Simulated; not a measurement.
# AuNaBa4O8, PBE: a self-consistent calculation at fixed positions

Program: an electronic-structure code (development build), plane waves with its own PAW datasets. The cell is strained, with displaced atoms. It was generated, and needn't be a real material.

## Input

Lengths are in Å, energies in eV and positions fractional. Keys for the starting density, mixing and convergence are left out.

```yaml
crystal:
  lattice:
    - [0.007726, 6.113844, -0.020499]
    - [6.135529, 0.007726, -0.036513]
    - [3.118942, 3.087349, -7.892924]
  atoms:
    - { symbol: Au, position: [0.998632, 0.966099, 0.004846] }
    - { symbol: Na, position: [0.527691, 0.50252, 0.005817] }
    - { symbol: Ba, position: [0.616655, 0.127945, 0.759593] }
    - { symbol: Ba, position: [0.114445, 0.623241, 0.773489] }
    - { symbol: Ba, position: [0.388154, 0.877915, 0.230524] }
    - { symbol: Ba, position: [0.863523, 0.364606, 0.245662] }
    - { symbol: O, position: [0.363982, 0.360177, 0.281354] }
    - { symbol: O, position: [0.653657, 0.635432, 0.712223] }
    - { symbol: O, position: [0.239252, 0.249901, 0.479693] }
    - { symbol: O, position: [0.758672, 0.750233, 0.517972] }
    - { symbol: O, position: [0.235399, 0.22491, 0.002631] }
    - { symbol: O, position: [0.223481, 0.748383, 0.006288] }
    - { symbol: O, position: [0.765913, 0.769273, 0.994525] }
    - { symbol: O, position: [0.75824, 0.214731, 0.999145] }
kpoints:
  mp_grid: { grid: [3, 3, 3], shift: [0.5, 0.5, 0.0] }
magnetization:
  spin_polarized: false
scf:
  occupations: { method: fermi_dirac }
  lower_state_search: "off"
hamiltonian:
  pseudopotentials: { kind: paw }
  xc: pbe
basis:
  ecutwfc: 420
```

## Result

- Free energy: -42975.0773 eV per cell, -3069.6484 eV per atom (its zero depends on the PAW datasets)
- Energy extrapolated to zero smearing: -42975.0729 eV per cell
- Valence electrons: 116
- k-points at the start of the run: 14
- Spin: not polarised

Electrons near each atom are the smooth valence density's integral over a sphere (radii in Å: Au 1.40, Na 1.40, Ba 1.40, O 0.95). The spheres may overlap, only waves up to 11 Å⁻¹ are summed, and the values aren't ionic charges.

| Atom | Electrons |
|---|---|
| Au 1 | 18.33 |
| Na 2 | 8.61 |
| Ba 3 | 7.32 |
| Ba 4 | 7.33 |
| Ba 5 | 7.33 |
| Ba 6 | 7.31 |
| O 7 | 5.54 |
| O 8 | 5.56 |
| O 9 | 5.45 |
| O 10 | 5.49 |
| O 11 | 5.55 |
| O 12 | 5.66 |
| O 13 | 5.68 |
| O 14 | 5.58 |

Long-wave Fourier components of the smooth valence density, as its integral over the cell times exp(-iG·r), in electrons:

| h k l | d, Å | Re | Im |
|---|---|---|---|
| 0 0 1 | 7.864 | 38.3 | -1.12 |
| 0 1 1 | 5.739 | 2.27 | 3.60 |
| 1 0 1 | 5.711 | 1.44 | 1.54 |
| 0 1 0 | 5.693 | 3.55 | 3.04 |
| 1 0 0 | 5.686 | 3.70 | 2.79 |
| 1 1 1 | 4.336 | 20.5 | 1.92 |
| 1 -1 0 | 4.325 | 20.8 | -4.84 |
| 0 1 2 | 4.009 | 20.7 | 2.68 |
| 1 0 2 | 3.993 | 20.8 | 1.64 |
| 1 0 -1 | 3.967 | 18.6 | -0.21 |
| 0 1 -1 | 3.962 | 19.3 | 4.24 |
| 0 0 2 | 3.932 | 22.8 | -1.19 |
| 1 1 2 | 3.818 | 5.45 | 1.19 |
| 1 -1 -1 | 3.796 | 5.57 | -2.96 |

This state isn't known to be the ground state.
